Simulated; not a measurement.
# Ni2TaNb, PBE: a self-consistent calculation at fixed positions

Program: an electronic-structure code (development build), plane waves with its own PAW datasets. The cell is a known structure type with other elements put in, at an estimated volume, with no exact symmetry. It was generated, and needn't be a real material.

## Input

Lengths are in Å, energies in eV and positions fractional. Keys for the starting density, mixing and convergence are left out.

```yaml
crystal:
  lattice:
    - [0.014544, 2.952071, 2.945183]
    - [2.996316, -0.02228, 2.982007]
    - [2.939279, 2.931858, 0.034757]
  atoms:
    - { symbol: Ni, position: [0.294466, 0.208932, 0.278237], spin: 1.7, spin_axis: [-0.21005, -0.86438, 0.45687] }
    - { symbol: Ni, position: [0.795551, 0.754447, 0.727735], spin: 1.7, spin_axis: [-0.64531, 0.72562, -0.23884] }
    - { symbol: Ta, position: [0.48272, 0.50304, 0.502283] }
    - { symbol: Nb, position: [0.975785, 0.010439, 0.050438] }
kpoints:
  mp_grid: { grid: [5, 5, 5], shift: [0.0, 0.5, 0.5] }
magnetization:
  noncollinear: true
  spin_orbit: false
scf:
  occupations: { method: fermi_dirac, width: 0.1214 }
hamiltonian:
  pseudopotentials: { kind: paw }
  xc: pbe
basis:
  ecutwfc: 420
```

## Result

The moments were held by a constraint that the input above leaves out: spin_locking {"lock_directions": true}.

- Free energy: -26163.0660 eV per cell, -6540.7665 eV per atom (its zero depends on the PAW datasets)
- Energy extrapolated to zero smearing: -26162.9559 eV per cell
- Valence electrons: 62
- k-points at the start of the run: 63
- Spin: spinor wavefunctions, with every site's spin moment under 0.01 μB

Electrons near each atom are the smooth valence density's integral over a sphere (radii in Å: Ni 1.38, Ta 1.40, Nb 1.40). The spheres may overlap, only waves up to 11 Å⁻¹ are summed, and the values aren't ionic charges.

| Atom | Electrons |
|---|---|
| Ni 1 | 18.43 |
| Ni 2 | 18.46 |
| Ta 3 | 11.64 |
| Nb 4 | 11.88 |

Long-wave Fourier components of the smooth valence density, as its integral over the cell times exp(-iG·r), in electrons:

| h k l | d, Å | Re | Im |
|---|---|---|---|
| 0 1 0 | 3.455 | 4.31 | 0.10 |
| 1 1 1 | 3.420 | 0.38 | -2.45 |
| 1 0 0 | 3.398 | 0.26 | 0.33 |
| 0 0 1 | 3.367 | -4.72 | -2.23 |
| 0 1 1 | 2.960 | -14.3 | -5.39 |
| 1 0 1 | 2.953 | -12.5 | 7.50 |
| 1 1 0 | 2.946 | -13.3 | 5.67 |
| 1 2 1 | 2.114 | 29.3 | -2.52 |
| 1 -1 0 | 2.106 | 27.6 | -7.01 |
| 0 1 -1 | 2.086 | 28.1 | 3.73 |
| 2 1 1 | 2.085 | 26.9 | -9.42 |
| 1 1 2 | 2.075 | 27.8 | -6.15 |
| 1 0 -1 | 2.063 | 27.5 | -3.33 |
| 0 2 1 | 1.803 | -2.33 | -1.63 |
